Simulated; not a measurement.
# Sr4Cd2Co4, a composed functional: a self-consistent calculation at fixed positions

Program: an electronic-structure code (development build), plane waves with its own PAW datasets. The cell is a known structure type with other elements put in, then strained and with its atoms displaced. It was generated, and needn't be a real material.

## Input

Lengths are in Å, energies in eV and positions fractional. Keys for the starting density, mixing and convergence are left out.

```yaml
crystal:
  lattice:
    - [4.217906, -0.030942, 0.029587]
    - [2.167777, -8.071446, 0.048018]
    - [-0.050501, 0.02983, -7.245996]
  atoms:
    - { symbol: Sr, position: [0.253038, 0.410627, 0.385717] }
    - { symbol: Sr, position: [0.679956, 0.599501, 0.896461] }
    - { symbol: Sr, position: [0.502794, 0.074186, 0.720933] }
    - { symbol: Sr, position: [0.529267, 0.925636, 0.237086] }
    - { symbol: Cd, position: [0.094314, 0.800276, 0.569288] }
    - { symbol: Cd, position: [0.901348, 0.186451, 0.071603] }
    - { symbol: Co, position: [0.02717, 0.871699, 0.918266] }
    - { symbol: Co, position: [0.949855, 0.122898, 0.444784] }
    - { symbol: Co, position: [0.324782, 0.349188, 0.975801] }
    - { symbol: Co, position: [0.727492, 0.637656, 0.493864] }
kpoints:
  mp_grid: { grid: [5, 3, 3], shift: [0.5, 0.0, 0.5] }
magnetization:
  spin_polarized: false
scf:
  occupations: { method: fermi_dirac }
  lower_state_search: "off"
hamiltonian:
  pseudopotentials: { kind: paw }
  xc: { exchange: r2scan, correlation: pbe }
basis:
  ecutwfc: 500
```

## Result

- Free energy: -51268.8500 eV per cell, -5126.8850 eV per atom (its zero depends on the PAW datasets)
- Energy extrapolated to zero smearing: -51268.5769 eV per cell
- Valence electrons: 148
- k-points at the start of the run: 23
- Spin: not polarised

Electrons near each atom are the smooth valence density's integral over a sphere (radii in Å: Sr 1.40, Cd 1.40, Co 1.39). The spheres may overlap, only waves up to 11 Å⁻¹ are summed, and the values aren't ionic charges.

| Atom | Electrons |
|---|---|
| Sr 1 | 8.14 |
| Sr 2 | 8.10 |
| Sr 3 | 8.16 |
| Sr 4 | 8.13 |
| Cd 5 | 19.00 |
| Cd 6 | 18.91 |
| Co 7 | 16.44 |
| Co 8 | 16.42 |
| Co 9 | 16.44 |
| Co 10 | 16.54 |

Long-wave Fourier components of the smooth valence density, as its integral over the cell times exp(-iG·r), in electrons:

| h k l | d, Å | Re | Im |
|---|---|---|---|
| 0 1 0 | 8.055 | 17.2 | 0.57 |
| 0 0 1 | 7.245 | -1.91 | 3.46 |
| 0 1 -1 | 5.409 | 19.9 | -26.8 |
| 0 1 1 | 5.365 | -18.9 | -26.2 |
| 1 1 0 | 4.094 | 18.6 | 6.04 |
| 1 0 0 | 4.065 | 30.4 | 4.47 |
| 0 2 0 | 4.028 | -18.9 | -2.86 |
| 0 0 2 | 3.623 | 55.1 | 10.6 |
| 1 1 -1 | 3.589 | 16.7 | 9.42 |
| 1 0 -1 | 3.563 | -12.7 | -7.97 |
| 1 1 1 | 3.541 | -9.66 | 13.0 |
| 0 2 -1 | 3.532 | 4.81 | 28.8 |
| 1 0 1 | 3.528 | 0.20 | -8.20 |
| 0 2 1 | 3.508 | -9.21 | 24.6 |

This state isn't known to be the ground state.
